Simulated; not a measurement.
# P2I6, PBE: a self-consistent calculation at fixed positions

Program: an electronic-structure code (development build), plane waves with its own PAW datasets. The cell is a known structure type with other elements put in, then strained and with its atoms displaced. It was generated, and needn't be a real material.

## Input

Lengths are in Å, energies in eV and positions fractional. Keys for the starting density, mixing and convergence are left out.

```yaml
crystal:
  lattice:
    - [3.184169, -2.540037, -6.128589]
    - [-0.005438, 4.099374, -6.132448]
    - [5.217768, 6.646201, 0.007858]
  atoms:
    - { symbol: P, position: [0.188117, 0.602582, 0.588324] }
    - { symbol: P, position: [0.801203, 0.395582, 0.399227] }
    - { symbol: I, position: [0.434509, 0.816469, 0.247456] }
    - { symbol: I, position: [0.750945, 0.188987, 0.247132] }
    - { symbol: I, position: [0.056096, 0.504784, 0.238569] }
    - { symbol: I, position: [0.564412, 0.189493, 0.747656] }
    - { symbol: I, position: [0.248107, 0.812771, 0.752481] }
    - { symbol: I, position: [0.921961, 0.512689, 0.752522] }
kpoints:
  mp_grid: { grid: [3, 3, 3], shift: [0.0, 0.5, 0.0] }
magnetization:
  spin_polarized: false
scf:
  occupations: { method: fermi_dirac }
  lower_state_search: "off"
hamiltonian:
  pseudopotentials: { kind: paw }
  xc: pbe
basis:
  ecutwfc: 420
```

## Result

- Free energy: -46589.1470 eV per cell, -5823.6434 eV per atom (its zero depends on the PAW datasets)
- Energy extrapolated to zero smearing: -46589.1469 eV per cell
- Valence electrons: 112
- k-points at the start of the run: 14
- Spin: not polarised

Electrons near each atom are the smooth valence density's integral over a sphere (radii in Å: P 1.39, I 1.40). The spheres may overlap, only waves up to 11 Å⁻¹ are summed, and the values aren't ionic charges.

| Atom | Electrons |
|---|---|
| P 1 | 4.06 |
| P 2 | 4.16 |
| I 3 | 15.03 |
| I 4 | 15.05 |
| I 5 | 15.04 |
| I 6 | 15.02 |
| I 7 | 15.01 |
| I 8 | 15.02 |

Long-wave Fourier components of the smooth valence density, as its integral over the cell times exp(-iG·r), in electrons:

| h k l | d, Å | Re | Im |
|---|---|---|---|
| 0 0 1 | 7.286 | -4.94 | -0.19 |
| 0 1 1 | 6.135 | 0.45 | 0.20 |
| 1 1 0 | 6.133 | 2.61 | -0.40 |
| 1 0 0 | 6.105 | 2.60 | 1.83 |
| 1 0 -1 | 5.522 | -10.1 | 0.35 |
| 0 1 0 | 5.508 | -12.1 | 1.28 |
| 1 1 1 | 5.500 | -13.1 | 0.00 |
| 1 1 -1 | 4.160 | 7.11 | -0.58 |
| 0 1 2 | 4.158 | 6.41 | 0.03 |
| 1 0 1 | 4.133 | 7.21 | -0.90 |
| 1 2 1 | 3.688 | -28.4 | 0.74 |
| 1 -1 -1 | 3.683 | -32.1 | -1.28 |
| 2 1 0 | 3.679 | -29.4 | -0.91 |
| 0 0 2 | 3.643 | -68.0 | -1.93 |

This state isn't known to be the ground state.
